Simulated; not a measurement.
# Rb3Au3Sb2, PBE: a self-consistent calculation at fixed positions

Program: an electronic-structure code (development build), plane waves with its own PAW datasets. The cell is strained, with displaced atoms. It was generated, and needn't be a real material.

## Input

Lengths are in Å, energies in eV and positions fractional. Keys for the starting density, mixing and convergence are left out.

```yaml
crystal:
  lattice:
    - [3.254417, 5.66061, -0.01594]
    - [-3.265583, 5.667057, -0.018579]
    - [-3.258899, 1.868801, 7.29918]
  atoms:
    - { symbol: Rb, position: [0.448051, 0.07771, 0.480705] }
    - { symbol: Rb, position: [0.087324, 0.829862, 0.221279] }
    - { symbol: Rb, position: [0.867183, 0.199146, 0.711476] }
    - { symbol: Au, position: [0.499791, 0.515556, 0.002541] }
    - { symbol: Au, position: [0.012965, 0.479212, 0.003942] }
    - { symbol: Au, position: [0.475502, 0.984788, 0.982367] }
    - { symbol: Sb, position: [0.285913, 0.501738, 0.72051] }
    - { symbol: Sb, position: [0.742432, 0.484774, 0.272876] }
kpoints:
  mp_grid: { grid: [4, 4, 3], shift: [0.5, 0.0, 0.0] }
magnetization:
  spin_polarized: false
scf:
  occupations: { method: gaussian, width: 0.0463 }
  lower_state_search: "off"
hamiltonian:
  pseudopotentials: { kind: paw }
  xc: pbe
basis:
  ecutwfc: 420
```

## Result

- Free energy: -62222.0318 eV per cell, -7777.7540 eV per atom (its zero depends on the PAW datasets)
- Energy extrapolated to zero smearing: -62222.0318 eV per cell
- Valence electrons: 114
- k-points at the start of the run: 24
- Spin: not polarised

Electrons near each atom are the smooth valence density's integral over a sphere (radii in Å: Rb 1.40, Au 1.40, Sb 1.40). The spheres may overlap, only waves up to 11 Å⁻¹ are summed, and the values aren't ionic charges.

| Atom | Electrons |
|---|---|
| Rb 1 | 7.44 |
| Rb 2 | 7.47 |
| Rb 3 | 7.49 |
| Au 4 | 17.83 |
| Au 5 | 17.71 |
| Au 6 | 17.78 |
| Sb 7 | 13.13 |
| Sb 8 | 13.21 |

Long-wave Fourier components of the smooth valence density, as its integral over the cell times exp(-iG·r), in electrons:

| h k l | d, Å | Re | Im |
|---|---|---|---|
| 0 0 1 | 7.306 | 39.8 | 0.11 |
| 1 1 0 | 5.492 | -5.71 | -4.87 |
| 0 1 1 | 5.471 | -7.80 | 7.53 |
| 1 0 0 | 5.464 | -15.6 | -4.23 |
| 0 1 0 | 5.034 | -29.2 | -3.56 |
| 1 0 -1 | 5.024 | -24.7 | 1.45 |
| 1 1 1 | 5.019 | -27.5 | -5.97 |
| 1 1 -1 | 3.950 | 6.13 | -6.24 |
| 0 1 2 | 3.928 | 6.46 | 3.92 |
| 1 0 1 | 3.928 | 5.80 | -6.68 |
| 0 0 2 | 3.653 | 16.4 | -1.92 |
| 0 1 -1 | 3.471 | -21.2 | 4.43 |
| 1 0 -2 | 3.466 | -16.5 | 0.64 |
| 1 1 2 | 3.456 | -21.7 | -12.1 |

This state isn't known to be the ground state.
